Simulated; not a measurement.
# Co2Ge2Tb2, a composed functional: a self-consistent calculation at fixed positions

Program: an electronic-structure code (development build), plane waves with its own PAW datasets. The cell is a known structure type with other elements put in, at an estimated volume. It was generated, and needn't be a real material.

## Input

Lengths are in Å, energies in eV and positions fractional. Keys for the starting density, mixing and convergence are left out.

```yaml
crystal:
  lattice:
    - [4.102951, 0.0, 0.0]
    - [0.0, 4.102951, 0.0]
    - [0.0, 0.0, 6.779907]
  atoms:
    - { symbol: Co, position: [0.0, 0.0, 0.0] }
    - { symbol: Co, position: [0.5, 0.5, 0.0] }
    - { symbol: Ge, position: [0.0, 0.5, 0.83] }
    - { symbol: Ge, position: [0.5, 0.0, 0.17] }
    - { symbol: Tb, position: [0.0, 0.5, 0.33] }
    - { symbol: Tb, position: [0.5, 0.0, 0.67] }
kpoints:
  mp_grid: { grid: [3, 3, 2], shift: [0, 0, 0] }
magnetization:
  spin_polarized: false
scf:
  occupations: { method: fermi_dirac, width: 0.0601 }
hamiltonian:
  pseudopotentials: { kind: paw }
  xc:
    exchange: pbe
    correlation: pbe
    exx: { coeff: 0.122, omega: 0.257 }
basis:
  ecutwfc: 420
```

## Result

The hybrid ran on the mesh above. Its free energy and density were then corrected to a 5×5×3 mesh, by adding the change that a PBE run showed between the two meshes.

- Free energy: -38719.9400 eV per cell, -6453.3233 eV per atom (its zero depends on the PAW datasets)
- Valence electrons: 100
- Spin: not polarised

Electrons near each atom are the smooth valence density's integral over a sphere (radii in Å: Co 1.39, Ge 1.40, Tb 1.40). The spheres may overlap, only waves up to 11 Å⁻¹ are summed, and the values aren't ionic charges.

| Atom | Electrons |
|---|---|
| Co 1 | 16.94 |
| Co 2 | 16.94 |
| Ge 3 | 13.29 |
| Ge 4 | 13.29 |
| Tb 5 | 16.81 |
| Tb 6 | 16.81 |

Long-wave Fourier components of the smooth valence density, as the integral over the cell of the density times exp(-iG·r), in electrons:

| h k l | d, Å | Re | Im |
|---|---|---|---|
| 0 0 1 | 6.780 | 28.1 | 0.00 |
| 0 1 1 | 3.510 | 0.01 | 4.14 |
| 0 1 -1 | 3.510 | 0.01 | -4.14 |
| 1 0 1 | 3.510 | 0.01 | -4.14 |
| 1 0 -1 | 3.510 | 0.01 | 4.14 |
| 0 0 2 | 3.390 | 1.82 | 0.00 |
| 1 1 0 | 2.901 | -16.6 | 0.00 |
| 1 -1 0 | 2.901 | -16.6 | 0.00 |
| 1 1 1 | 2.667 | 25.2 | 0.00 |
| 1 1 -1 | 2.667 | 25.2 | 0.00 |
| 1 -1 1 | 2.667 | 25.2 | 0.00 |
| 1 -1 -1 | 2.667 | 25.2 | 0.00 |
| 0 1 2 | 2.613 | -0.01 | -32.3 |
| 0 1 -2 | 2.613 | -0.01 | 32.3 |

This state isn't known to be the ground state. Spin polarisation was switched off, and a magnetic state may lie much lower.
